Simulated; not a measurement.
# GeKS3, PBE0: a self-consistent calculation at fixed positions

Program: an electronic-structure code (development build), plane waves with its own PAW datasets. The cell is a known structure type with other elements put in, at an estimated volume. It was generated, and needn't be a real material.

## Input

Lengths are in Å, energies in eV and positions fractional. Keys for the starting density, mixing and convergence are left out.

```yaml
crystal:
  lattice:
    - [5.130014, 0.0, 0.0]
    - [0.0, 5.130014, 0.0]
    - [0.0, 0.0, 5.130014]
  atoms:
    - { symbol: Ge, position: [0.0, 0.0, 0.0] }
    - { symbol: K, position: [0.5, 0.5, 0.5] }
    - { symbol: S, position: [0.5, 0.0, 0.0] }
    - { symbol: S, position: [0.0, 0.5, 0.0] }
    - { symbol: S, position: [0.0, 0.0, 0.5] }
kpoints:
  mp_grid: { grid: [2, 2, 2], shift: [0, 0, 0] }
magnetization:
  spin_polarized: false
scf:
  occupations: { method: fermi_dirac }
hamiltonian:
  pseudopotentials: { kind: paw }
  xc: pbe0
basis:
  ecutwfc: 420
```

## Result

The hybrid ran on the mesh above. Its free energy and density were then corrected to a 4×4×4 mesh, by adding the change that a PBE run showed between the two meshes.

- Free energy: -8542.8754 eV per cell, -1708.5751 eV per atom (its zero depends on the PAW datasets)
- Valence electrons: 41
- k-points at the start of the run: 4
- Spin: not polarised

Electrons near each atom are the smooth valence density's integral over a sphere (radii in Å: Ge 1.40, K 1.40, S 1.32). The spheres may overlap, only waves up to 11 Å⁻¹ are summed, and the values aren't ionic charges.

| Atom | Electrons |
|---|---|
| Ge 1 | 12.54 |
| K 2 | 7.82 |
| S 3 | 5.09 |
| S 4 | 5.09 |
| S 5 | 5.09 |

Long-wave Fourier components of the smooth valence density, as its integral over the cell times exp(-iG·r), in electrons:

| h k l | d, Å | Re | Im |
|---|---|---|---|
| 0 0 1 | 5.130 | 9.32 | 0.00 |
| 0 1 0 | 5.130 | 9.32 | 0.00 |
| 1 0 0 | 5.130 | 9.32 | 0.00 |
| 0 1 1 | 3.627 | 12.8 | 0.00 |
| 0 1 -1 | 3.627 | 12.8 | 0.00 |
| 1 0 1 | 3.627 | 12.8 | 0.00 |
| 1 0 -1 | 3.627 | 12.8 | 0.00 |
| 1 1 0 | 3.627 | 12.8 | 0.00 |
| 1 -1 0 | 3.627 | 12.8 | 0.00 |
| 1 1 1 | 2.962 | -3.04 | 0.00 |
| 1 1 -1 | 2.962 | -3.04 | 0.00 |
| 1 -1 1 | 2.962 | -3.04 | 0.00 |
| 1 -1 -1 | 2.962 | -3.04 | 0.00 |
| 0 0 2 | 2.565 | 18.5 | 0.00 |

This state isn't known to be the ground state.
